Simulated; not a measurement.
# InNLu3, PBE: a self-consistent calculation at fixed positions

Program: an electronic-structure code (development build), plane waves with its own PAW datasets. The cell is a known structure type with other elements put in, at an estimated volume. It was generated, and needn't be a real material.

## Input

Lengths are in Å, energies in eV and positions fractional. Keys for the starting density, mixing and convergence are left out.

```yaml
crystal:
  lattice:
    - [4.733768, 0.0, 0.0]
    - [0.0, 4.733768, 0.0]
    - [0.0, 0.0, 4.733768]
  atoms:
    - { symbol: In, position: [0.0, 0.0, 0.0] }
    - { symbol: "N", position: [0.5, 0.5, 0.5] }
    - { symbol: Lu, position: [0.5, 0.5, 0.0] }
    - { symbol: Lu, position: [0.0, 0.5, 0.5] }
    - { symbol: Lu, position: [0.5, 0.0, 0.5] }
kpoints:
  mp_grid: { grid: [4, 4, 4], shift: [0.0, 0.0, 0.0] }
magnetization:
  spin_polarized: false
scf:
  occupations: { method: fermi_dirac }
  lower_state_search: "off"
hamiltonian:
  pseudopotentials: { kind: paw }
  xc: pbe
basis:
  ecutwfc: 420
```

## Result

- Free energy: -50183.9511 eV per cell, -10036.7902 eV per atom (its zero depends on the PAW datasets)
- Energy extrapolated to zero smearing: -50183.9211 eV per cell
- Valence electrons: 93
- k-points at the start of the run: 10
- Spin: not polarised

Electrons near each atom are the smooth valence density's integral over a sphere (radii in Å: In 1.40, N 1.02, Lu 1.40). The spheres may overlap, only waves up to 11 Å⁻¹ are summed, and the values aren't ionic charges.

| Atom | Electrons |
|---|---|
| In 1 | 11.57 |
| N 2 | 4.87 |
| Lu 3 | 22.97 |
| Lu 4 | 22.97 |
| Lu 5 | 22.97 |

Long-wave Fourier components of the smooth valence density, as its integral over the cell times exp(-iG·r), in electrons:

| h k l | d, Å | Re | Im |
|---|---|---|---|
| 0 0 1 | 4.734 | -15.0 | 0.00 |
| 0 1 0 | 4.734 | -15.0 | 0.00 |
| 1 0 0 | 4.734 | -15.0 | 0.00 |
| 0 1 1 | 3.347 | -6.16 | 0.00 |
| 0 1 -1 | 3.347 | -6.16 | 0.00 |
| 1 0 1 | 3.347 | -6.16 | 0.00 |
| 1 0 -1 | 3.347 | -6.16 | 0.00 |
| 1 1 0 | 3.347 | -6.16 | 0.00 |
| 1 -1 0 | 3.347 | -6.16 | 0.00 |
| 1 1 1 | 2.733 | 52.3 | 0.00 |
| 1 1 -1 | 2.733 | 52.3 | 0.00 |
| 1 -1 1 | 2.733 | 52.3 | 0.00 |
| 1 -1 -1 | 2.733 | 52.3 | 0.00 |
| 0 0 2 | 2.367 | 52.5 | 0.00 |

This state isn't known to be the ground state.
